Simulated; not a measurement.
# TiCs2Br6, a composed functional: a self-consistent calculation at fixed positions

Program: an electronic-structure code (development build), plane waves with its own PAW datasets. The cell is a known structure type with other elements put in, then strained and with its atoms displaced. It was generated, and needn't be a real material.

## Input

Lengths are in Å, energies in eV and positions fractional. Keys for the starting density, mixing and convergence are left out.

```yaml
crystal:
  lattice:
    - [0.003101, 5.410057, 5.429241]
    - [5.434412, 0.064274, 5.368068]
    - [5.518985, 5.433457, -0.020299]
  atoms:
    - { symbol: Ti, position: [0.002009, 0.990243, 5.9e-05] }
    - { symbol: Cs, position: [0.251745, 0.254222, 0.247327] }
    - { symbol: Cs, position: [0.741819, 0.746325, 0.759201] }
    - { symbol: Br, position: [0.776479, 0.237943, 0.226716] }
    - { symbol: Br, position: [0.225853, 0.769759, 0.235108] }
    - { symbol: Br, position: [0.248219, 0.758616, 0.774767] }
    - { symbol: Br, position: [0.768556, 0.248641, 0.766213] }
    - { symbol: Br, position: [0.237027, 0.230824, 0.762107] }
    - { symbol: Br, position: [0.761419, 0.765962, 0.23534] }
kpoints:
  mp_grid: { grid: [3, 3, 3], shift: [0.5, 0.5, 0.5] }
magnetization:
  spin_polarized: false
scf:
  occupations: { method: fermi_dirac }
  lower_state_search: "off"
hamiltonian:
  pseudopotentials: { kind: paw }
  xc: { exchange: r2scan, correlation: pbe }
basis:
  ecutwfc: 500
```

## Result

- Free energy: -30645.8544 eV per cell, -3405.0949 eV per atom (its zero depends on the PAW datasets)
- Energy extrapolated to zero smearing: -30645.8543 eV per cell
- Valence electrons: 72
- k-points at the start of the run: 14
- Spin: not polarised

Electrons near each atom are the smooth valence density's integral over a sphere (radii in Å: Ti 1.40, Cs 1.40, Br 1.40). The spheres may overlap, only waves up to 11 Å⁻¹ are summed, and the values aren't ionic charges.

| Atom | Electrons |
|---|---|
| Ti 1 | 10.72 |
| Cs 2 | 6.69 |
| Cs 3 | 6.69 |
| Br 4 | 6.13 |
| Br 5 | 6.15 |
| Br 6 | 6.14 |
| Br 7 | 6.14 |
| Br 8 | 6.13 |
| Br 9 | 6.13 |

Long-wave Fourier components of the smooth valence density, as its integral over the cell times exp(-iG·r), in electrons:

| h k l | d, Å | Re | Im |
|---|---|---|---|
| 0 0 1 | 6.312 | 14.6 | -0.02 |
| 1 1 1 | 6.281 | 15.0 | 0.26 |
| 1 0 0 | 6.276 | 13.3 | -0.17 |
| 0 1 0 | 6.183 | 12.6 | 0.52 |
| 0 1 1 | 5.474 | 8.54 | 0.34 |
| 1 1 0 | 5.408 | 8.46 | -1.06 |
| 1 0 1 | 5.389 | 8.58 | -1.01 |
| 1 0 -1 | 3.877 | 9.26 | 1.06 |
| 1 1 2 | 3.872 | 9.58 | 1.46 |
| 2 1 1 | 3.832 | 9.28 | -0.78 |
| 1 2 1 | 3.819 | 9.05 | 0.28 |
| 1 -1 0 | 3.810 | 9.10 | -0.36 |
| 0 1 -1 | 3.803 | 9.03 | 1.22 |
| 0 1 2 | 3.319 | 6.03 | 0.45 |

This state isn't known to be the ground state.
